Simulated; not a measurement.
# CrK4As2, PBE: a self-consistent calculation at fixed positions

Program: an electronic-structure code (development build), plane waves with its own PAW datasets. The cell is a known structure type with other elements put in, then strained and with its atoms displaced. It was generated, and needn't be a real material.

## Input

Lengths are in Å, energies in eV and positions fractional. Keys for the starting density, mixing and convergence are left out.

```yaml
crystal:
  lattice:
    - [2.819907, 4.877951, 0.016188]
    - [-2.852362, 4.896689, 0.003622]
    - [0.029842, -3.240895, 8.596918]
  atoms:
    - { symbol: Cr, position: [0.998459, 0.012903, 0.003082] }
    - { symbol: K, position: [0.377483, 0.377565, 0.126676] }
    - { symbol: K, position: [0.619756, 0.62138, 0.867487] }
    - { symbol: As, position: [0.075858, 0.07078, 0.23413] }
    - { symbol: As, position: [0.918523, 0.914276, 0.760829] }
    - { symbol: K, position: [0.213892, 0.196448, 0.617793] }
    - { symbol: K, position: [0.792742, 0.781835, 0.370873] }
kpoints:
  mp_grid: { grid: [4, 4, 2], shift: [0.5, 0.0, 0.5] }
magnetization:
  spin_polarized: false
scf:
  occupations: { method: methfessel_paxton, width: 0.0118 }
  lower_state_search: "off"
hamiltonian:
  pseudopotentials: { kind: paw }
  xc: pbe
basis:
  ecutwfc: 420
```

## Result

- Free energy: -19239.6890 eV per cell, -2748.5270 eV per atom (its zero depends on the PAW datasets)
- Energy extrapolated to zero smearing: -19239.6891 eV per cell
- Valence electrons: 80
- k-points at the start of the run: 16
- Spin: not polarised

Electrons near each atom are the smooth valence density's integral over a sphere (radii in Å: Cr 1.40, K 1.40, As 1.40). The spheres may overlap, only waves up to 11 Å⁻¹ are summed, and the values aren't ionic charges.

| Atom | Electrons |
|---|---|
| Cr 1 | 13.96 |
| K 2 | 7.86 |
| K 3 | 7.86 |
| As 4 | 14.50 |
| As 5 | 14.30 |
| K 6 | 7.84 |
| K 7 | 7.83 |

Long-wave Fourier components of the smooth valence density, as its integral over the cell times exp(-iG·r), in electrons:

| h k l | d, Å | Re | Im |
|---|---|---|---|
| 0 0 1 | 8.603 | 15.4 | -0.41 |
| 0 1 0 | 4.832 | 28.2 | 0.33 |
| 1 0 0 | 4.811 | 27.9 | 0.36 |
| 1 1 -1 | 4.798 | 28.5 | 0.60 |
| 0 1 -1 | 4.600 | 13.8 | -0.68 |
| 1 1 0 | 4.577 | 14.3 | -0.50 |
| 1 0 -1 | 4.565 | 13.9 | 1.01 |
| 0 0 2 | 4.302 | -13.3 | -1.24 |
| 1 0 1 | 3.909 | -4.76 | -0.67 |
| 0 1 1 | 3.909 | -5.00 | -1.35 |
| 1 1 -2 | 3.888 | -5.24 | -0.52 |
| 0 1 -2 | 3.565 | 12.3 | -1.02 |
| 1 1 1 | 3.556 | 12.6 | -1.18 |
| 1 0 -2 | 3.540 | 12.2 | -0.51 |

This state isn't known to be the ground state.
